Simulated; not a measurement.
# K4I3Sn, BLYP: a self-consistent calculation at fixed positions

Program: an electronic-structure code (development build), plane waves with its own PAW datasets. The cell is a known structure type with other elements put in, at an estimated volume. It was generated, and needn't be a real material.

## Input

Lengths are in Å, energies in eV and positions fractional. Keys for the starting density, mixing and convergence are left out.

```yaml
crystal:
  lattice:
    - [7.009403, 0.0, 0.0]
    - [0.0, 7.009403, 0.0]
    - [0.0, 0.0, 7.009403]
  atoms:
    - { symbol: K, position: [0.0, 0.0, 0.0] }
    - { symbol: K, position: [0.5, 0.5, 0.0] }
    - { symbol: K, position: [0.5, 0.0, 0.5] }
    - { symbol: K, position: [0.0, 0.5, 0.5] }
    - { symbol: I, position: [0.0, 0.5, 0.0] }
    - { symbol: I, position: [0.0, 0.0, 0.5] }
    - { symbol: I, position: [0.5, 0.0, 0.0] }
    - { symbol: Sn, position: [0.5, 0.5, 0.5] }
kpoints:
  mp_grid: { grid: [3, 3, 3], shift: [0.0, 0.0, 0.0] }
magnetization:
  spin_polarized: false
scf:
  occupations: { method: fermi_dirac }
  lower_state_search: "off"
hamiltonian:
  pseudopotentials: { kind: paw }
  xc: blyp
basis:
  ecutwfc: 420
```

## Result

- Free energy: -34814.5983 eV per cell, -4351.8248 eV per atom (its zero depends on the PAW datasets)
- Energy extrapolated to zero smearing: -34814.4516 eV per cell
- Valence electrons: 101
- k-points at the start of the run: 4
- Spin: not polarised

Electrons near each atom are the smooth valence density's integral over a sphere (radii in Å: K 1.40, I 1.40, Sn 1.40). The spheres may overlap, only waves up to 11 Å⁻¹ are summed, and the values aren't ionic charges.

| Atom | Electrons |
|---|---|
| K 1 | 7.83 |
| K 2 | 7.85 |
| K 3 | 7.85 |
| K 4 | 7.85 |
| I 5 | 15.16 |
| I 6 | 15.16 |
| I 7 | 15.16 |
| Sn 8 | 12.17 |

Long-wave Fourier components of the smooth valence density, as its integral over the cell times exp(-iG·r), in electrons:

| h k l | d, Å | Re | Im |
|---|---|---|---|
| 0 0 1 | 7.009 | 2.87 | 0.00 |
| 0 1 0 | 7.009 | 2.87 | 0.00 |
| 1 0 0 | 7.009 | 2.87 | 0.00 |
| 0 1 1 | 4.956 | -2.70 | 0.00 |
| 0 1 -1 | 4.956 | -2.70 | 0.00 |
| 1 0 1 | 4.956 | -2.70 | 0.00 |
| 1 0 -1 | 4.956 | -2.70 | 0.00 |
| 1 1 0 | 4.956 | -2.70 | 0.00 |
| 1 -1 0 | 4.956 | -2.70 | 0.00 |
| 1 1 1 | 4.047 | -22.9 | 0.00 |
| 1 1 -1 | 4.047 | -22.9 | 0.00 |
| 1 -1 1 | 4.047 | -22.9 | 0.00 |
| 1 -1 -1 | 4.047 | -22.9 | 0.00 |
| 0 0 2 | 3.505 | 66.5 | 0.00 |

This state isn't known to be the ground state.
